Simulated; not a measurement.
# HgSnCu2S4, r2SCAN: a self-consistent calculation at fixed positions

Program: an electronic-structure code (development build), plane waves with its own PAW datasets. The cell matches entry 2312276 of the Crystallography Open Database, at 1.012 times its volume per atom.

## Input

Lengths are in Å, energies in eV and positions fractional. Keys for the starting density, mixing and convergence are left out.

```yaml
crystal:
  lattice:
    - [-2.80099711, 2.80099711, 5.45159838]
    - [2.80099711, -2.80099711, 5.45159838]
    - [2.80099711, 2.80099711, -5.45159838]
  atoms:
    - { symbol: Hg, position: [0.0, 0.0, 0.0] }
    - { symbol: Sn, position: [0.5, 0.5, 0.0] }
    - { symbol: Cu, position: [0.25, 0.75, 0.5] }
    - { symbol: Cu, position: [0.75, 0.25, 0.5] }
    - { symbol: S, position: [0.60342, 0.60342, 0.4804] }
    - { symbol: S, position: [0.39658, 0.87698, 0.0] }
    - { symbol: S, position: [0.12302, 0.12302, 0.5196] }
    - { symbol: S, position: [0.87698, 0.39658, 0.0] }
kpoints:
  mp_grid: { grid: [4, 4, 5], shift: [0.5, 0.5, 0.5] }
magnetization:
  spin_polarized: true
scf:
  occupations: { method: fermi_dirac }
hamiltonian:
  pseudopotentials: { kind: paw }
  xc: r2scan
basis:
  ecutwfc: 500
```

## Result

- Free energy: -36755.2436 eV per cell, -4594.4054 eV per atom (its zero depends on the PAW datasets)
- Energy extrapolated to zero smearing: -36755.2418 eV per cell
- Valence electrons: 96
- k-points at the start of the run: 26
- Spin: collinear, with every site's spin moment under 0.01 μB

Electrons near each atom are the smooth valence density's integral over a sphere (radii in Å: Hg 1.40, Sn 1.40, Cu 1.40, S 1.32). The spheres may overlap, only waves up to 11 Å⁻¹ are summed, and the values aren't ionic charges.

| Atom | Electrons |
|---|---|
| Hg 1 | 18.59 |
| Sn 2 | 12.32 |
| Cu 3 | 18.66 |
| Cu 4 | 18.66 |
| S 5 | 5.43 |
| S 6 | 5.43 |
| S 7 | 5.43 |
| S 8 | 5.43 |

Long-wave Fourier components of the smooth valence density, as its integral over the cell times exp(-iG·r), in electrons:

| h k l | d, Å | Re | Im |
|---|---|---|---|
| 1 1 -1 | 5.452 | -9.03 | 0.00 |
| 0 1 0 | 4.983 | 4.85 | 0.00 |
| 0 1 -1 | 4.983 | 4.85 | 0.00 |
| 1 0 0 | 4.983 | 4.85 | 0.00 |
| 1 0 -1 | 4.983 | 4.85 | 0.00 |
| 0 0 1 | 3.961 | -7.51 | 0.00 |
| 1 -1 0 | 3.961 | -7.51 | 0.00 |
| 0 2 -1 | 3.205 | 51.7 | 11.5 |
| 1 1 0 | 3.205 | 51.7 | -11.5 |
| 1 1 -2 | 3.205 | 51.7 | -11.5 |
| 2 0 -1 | 3.205 | 51.7 | 11.5 |
| 1 2 -2 | 3.049 | 5.10 | 0.00 |
| 1 2 -1 | 3.049 | 5.10 | 0.00 |
| 2 1 -2 | 3.049 | 5.10 | 0.00 |

This state isn't known to be the ground state.
